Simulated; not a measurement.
# Li2Er6, PBE +U: a self-consistent calculation at fixed positions

Program: an electronic-structure code (development build), plane waves with its own PAW datasets. The cell is a known structure type with other elements put in, at an estimated volume. It was generated, and needn't be a real material.

## Input

Lengths are in Å, energies in eV and positions fractional. Keys for the starting density, mixing and convergence are left out.

```yaml
crystal:
  lattice:
    - [5.95178642, 0.0, 0.0]
    - [-2.97589321, 5.1544019, 0.0]
    - [-2.97589321, 1.71813397, 5.55755264]
  atoms:
    - { symbol: Li, position: [0.0, 0.0, 0.0], spin: 0.0 }
    - { symbol: Li, position: [0.5, 0.5, 0.5], spin: 0.0 }
    - { symbol: Er, position: [0.9014, 0.75, 0.75], spin: 3.0 }
    - { symbol: Er, position: [0.25, 0.4014, 0.75], spin: 3.0 }
    - { symbol: Er, position: [0.5986, 0.0986, 0.75], spin: 3.0 }
    - { symbol: Er, position: [0.0986, 0.25, 0.25], spin: 3.0 }
    - { symbol: Er, position: [0.75, 0.5986, 0.25], spin: 3.0 }
    - { symbol: Er, position: [0.4014, 0.9014, 0.25], spin: 3.0 }
kpoints:
  mp_grid: { grid: [4, 4, 3], shift: [0.5, 0.5, 0.0] }
magnetization:
  spin_polarized: true
scf:
  occupations: { method: gaussian, width: 0.0366 }
hamiltonian:
  pseudopotentials: { kind: paw }
  xc: pbe
  hubbard:
    projectors: all-electron-ortho-atomic
    sites: [{ species: Er, l: f, u_eff: 7.08 }]
basis:
  ecutwfc: 420
```

## Result

- Free energy: -72919.8037 eV per cell, -9114.9755 eV per atom (its zero depends on the PAW datasets)
- Energy extrapolated to zero smearing: -72919.8010 eV per cell
- Valence electrons: 138
- k-points at the start of the run: 16
- Spin: collinear
- Total spin moment of the cell: about 20.9 μB

Electrons near each atom are the smooth valence density's integral over a sphere (radii in Å: Li 1.40, Er 1.40). The spheres may overlap, only waves up to 11 Å⁻¹ are summed, and the values aren't ionic charges. The spin moments are the program's own, from other spheres that don't overlap.

| Atom | Electrons | Spin moment, μB |
|---|---|---|
| Li 1 | 4.04 | 0.08 |
| Li 2 | 4.04 | 0.08 |
| Er 3 | 20.04 | 3.09 |
| Er 4 | 20.04 | 3.09 |
| Er 5 | 20.04 | 3.09 |
| Er 6 | 20.04 | 3.09 |
| Er 7 | 20.04 | 3.09 |
| Er 8 | 20.04 | 3.09 |

Long-wave Fourier components of the smooth valence density, as its integral over the cell times exp(-iG·r), in electrons:

| h k l | d, Å | Re | Im |
|---|---|---|---|
| 1 0 -1 | 4.384 | 10.3 | 0.00 |
| 0 1 1 | 4.384 | 10.3 | 0.00 |
| 1 -1 0 | 4.384 | 10.3 | 0.00 |
| 0 1 -1 | 3.241 | -0.93 | 0.00 |
| 1 0 1 | 3.241 | -0.93 | 0.00 |
| 1 -1 -2 | 3.241 | -0.92 | 0.00 |
| 1 1 0 | 2.976 | -38.7 | 0.00 |
| 1 -2 -1 | 2.976 | -38.7 | 0.00 |
| 2 -1 -1 | 2.976 | -38.7 | 0.00 |
| 0 0 2 | 2.779 | -77.9 | 0.00 |
| 1 1 -1 | 2.623 | 66.9 | 0.00 |
| 1 1 1 | 2.623 | -66.9 | 0.00 |
| 1 -2 0 | 2.623 | -66.9 | 0.00 |
| 1 -2 -2 | 2.623 | 66.9 | 0.00 |

This state isn't known to be the ground state. An open f shell has many self-consistent states, and a run often ends in a higher one.
